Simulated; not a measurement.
# Pb4Se3O4, a composed functional: a self-consistent calculation at fixed positions

Program: an electronic-structure code (development build), plane waves with its own PAW datasets. The cell is a known structure type with other elements put in, at an estimated volume. It was generated, and needn't be a real material.

## Input

Lengths are in Å, energies in eV and positions fractional. Keys for the starting density, mixing and convergence are left out.

```yaml
crystal:
  lattice:
    - [-8.413998, 0.0, 0.0]
    - [0.0, -3.94659, 0.0]
    - [0.0, 1.973295, 6.329077]
  atoms:
    - { symbol: Pb, position: [0.0, 0.0, 0.0] }
    - { symbol: Pb, position: [0.5, 0.01838, 0.03676] }
    - { symbol: Pb, position: [0.7635, 0.68272, 0.36544] }
    - { symbol: Pb, position: [0.2365, 0.68272, 0.36544] }
    - { symbol: Se, position: [0.6455, 0.35568, 0.71136] }
    - { symbol: Se, position: [0.3545, 0.35568, 0.71136] }
    - { symbol: Se, position: [0.0, 0.31079, 0.62158] }
    - { symbol: O, position: [0.7544, 0.0874, 0.1748] }
    - { symbol: O, position: [0.2456, 0.0874, 0.1748] }
    - { symbol: O, position: [0.0, 0.5868, 0.1736] }
    - { symbol: O, position: [0.5, 0.615, 0.23] }
kpoints:
  mp_grid: { grid: [2, 5, 3], shift: [0.0, 0.0, 0.0] }
magnetization:
  spin_polarized: false
scf:
  occupations: { method: cold, width: 0.2471 }
  lower_state_search: "off"
hamiltonian:
  pseudopotentials: { kind: paw }
  xc: { exchange: r2scan, correlation: pbe }
basis:
  ecutwfc: 500
```

## Result

- Free energy: -66380.8286 eV per cell, -6034.6208 eV per atom (its zero depends on the PAW datasets)
- Energy extrapolated to zero smearing: -66380.8227 eV per cell
- Valence electrons: 128
- k-points at the start of the run: 16
- Spin: not polarised

Electrons near each atom are the smooth valence density's integral over a sphere (radii in Å: Pb 1.40, Se 1.40, O 0.95). The spheres may overlap, only waves up to 11 Å⁻¹ are summed, and the values aren't ionic charges.

| Atom | Electrons |
|---|---|
| Pb 1 | 11.90 |
| Pb 2 | 11.93 |
| Pb 3 | 11.88 |
| Pb 4 | 11.88 |
| Se 5 | 14.97 |
| Se 6 | 14.97 |
| Se 7 | 14.93 |
| O 8 | 5.66 |
| O 9 | 5.66 |
| O 10 | 5.68 |
| O 11 | 5.63 |

Long-wave Fourier components of the smooth valence density, as its integral over the cell times exp(-iG·r), in electrons:

| h k l | d, Å | Re | Im |
|---|---|---|---|
| 1 0 0 | 8.414 | -0.85 | 0.00 |
| 0 0 1 | 6.329 | -1.40 | -2.84 |
| 1 0 1 | 5.058 | -4.89 | -5.31 |
| 1 0 -1 | 5.058 | -4.89 | 5.31 |
| 2 0 0 | 4.207 | 6.65 | 0.00 |
| 0 1 0 | 3.768 | -8.60 | -14.6 |
| 0 1 -1 | 3.768 | -8.60 | 14.6 |
| 2 0 1 | 3.504 | 19.4 | 12.6 |
| 2 0 -1 | 3.504 | 19.4 | -12.6 |
| 1 1 0 | 3.439 | 3.62 | 1.77 |
| 1 1 -1 | 3.439 | 3.62 | -1.77 |
| 1 -1 0 | 3.439 | 3.62 | -1.77 |
| 1 -1 1 | 3.439 | 3.62 | 1.77 |
| 0 0 2 | 3.164 | -18.7 | -21.9 |

This state isn't known to be the ground state.
